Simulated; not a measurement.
# Ga4Ni2Y2, r2SCAN with spin-orbit coupling: a self-consistent calculation at fixed positions

Program: an electronic-structure code (development build), plane waves with its own PAW datasets. The cell is strained, with displaced atoms. It was generated, and needn't be a real material.

## Input

Lengths are in Å, energies in eV and positions fractional. Keys for the starting density, mixing and convergence are left out.

```yaml
crystal:
  lattice:
    - [4.142989, -0.032837, -0.085577]
    - [2.111438, -5.239509, -0.141024]
    - [0.137138, -0.129417, -6.39378]
  atoms:
    - { symbol: Ga, position: [0.374434, 0.286362, 0.925403] }
    - { symbol: Ga, position: [0.669615, 0.681366, 0.462419] }
    - { symbol: Ga, position: [0.665111, 0.701223, 0.052697] }
    - { symbol: Ga, position: [0.454255, 0.282712, 0.58618] }
    - { symbol: Ni, position: [0.802632, 0.466791, 0.835057], spin: 2, spin_axis: [0.02144, -0.02023, -0.99957] }
    - { symbol: Ni, position: [0.173243, 0.641256, 0.288367], spin: 2, spin_axis: [0.02144, -0.02023, -0.99957] }
    - { symbol: "Y", position: [0.046705, 0.880162, 0.758829] }
    - { symbol: "Y", position: [0.958605, 0.164446, 0.228102] }
kpoints:
  mp_grid: { grid: [5, 4, 3], shift: [0.5, 0.0, 0.5] }
magnetization:
  noncollinear: true
  spin_orbit: true
scf:
  occupations: { method: fermi_dirac, width: 0.0413 }
hamiltonian:
  pseudopotentials: { kind: paw_fr }
  xc: r2scan
basis:
  ecutwfc: 500
```

## Result

- Free energy: -34551.0839 eV per cell, -4318.8855 eV per atom (its zero depends on the PAW datasets)
- Energy extrapolated to zero smearing: -34551.0736 eV per cell
- Valence electrons: 110
- k-points at the start of the run: 60
- Spin: spinor wavefunctions, with every site's spin moment under 0.01 μB

Electrons near each atom are the smooth valence density's integral over a sphere (radii in Å: Ga 1.40, Ni 1.38, Y 1.40). The spheres may overlap, only waves up to 11 Å⁻¹ are summed, and the values aren't ionic charges.

| Atom | Electrons |
|---|---|
| Ga 1 | 12.57 |
| Ga 2 | 12.26 |
| Ga 3 | 12.97 |
| Ga 4 | 12.30 |
| Ni 5 | 18.40 |
| Ni 6 | 17.78 |
| Y 7 | 8.92 |
| Y 8 | 8.87 |

Long-wave Fourier components of the smooth valence density, as its integral over the cell times exp(-iG·r), in electrons:

| h k l | d, Å | Re | Im |
|---|---|---|---|
| 0 0 1 | 6.386 | 6.43 | 3.07 |
| 0 1 0 | 5.220 | -29.1 | 6.83 |
| 0 1 1 | 4.120 | 15.3 | -7.32 |
| 0 1 -1 | 3.967 | -22.5 | -3.06 |
| 1 1 0 | 3.867 | -4.36 | 0.27 |
| 1 0 0 | 3.830 | -2.50 | 8.36 |
| 1 1 1 | 3.389 | -0.26 | -16.5 |
| 1 0 1 | 3.320 | -8.06 | -1.69 |
| 1 0 -1 | 3.249 | 15.2 | 13.5 |
| 1 1 -1 | 3.233 | -11.5 | -5.73 |
| 0 0 2 | 3.193 | -4.32 | 15.8 |
| 0 1 2 | 2.772 | -2.67 | -18.0 |
| 1 2 0 | 2.683 | 19.8 | 5.73 |
| 0 1 -2 | 2.678 | 3.46 | 12.7 |

This state isn't known to be the ground state.
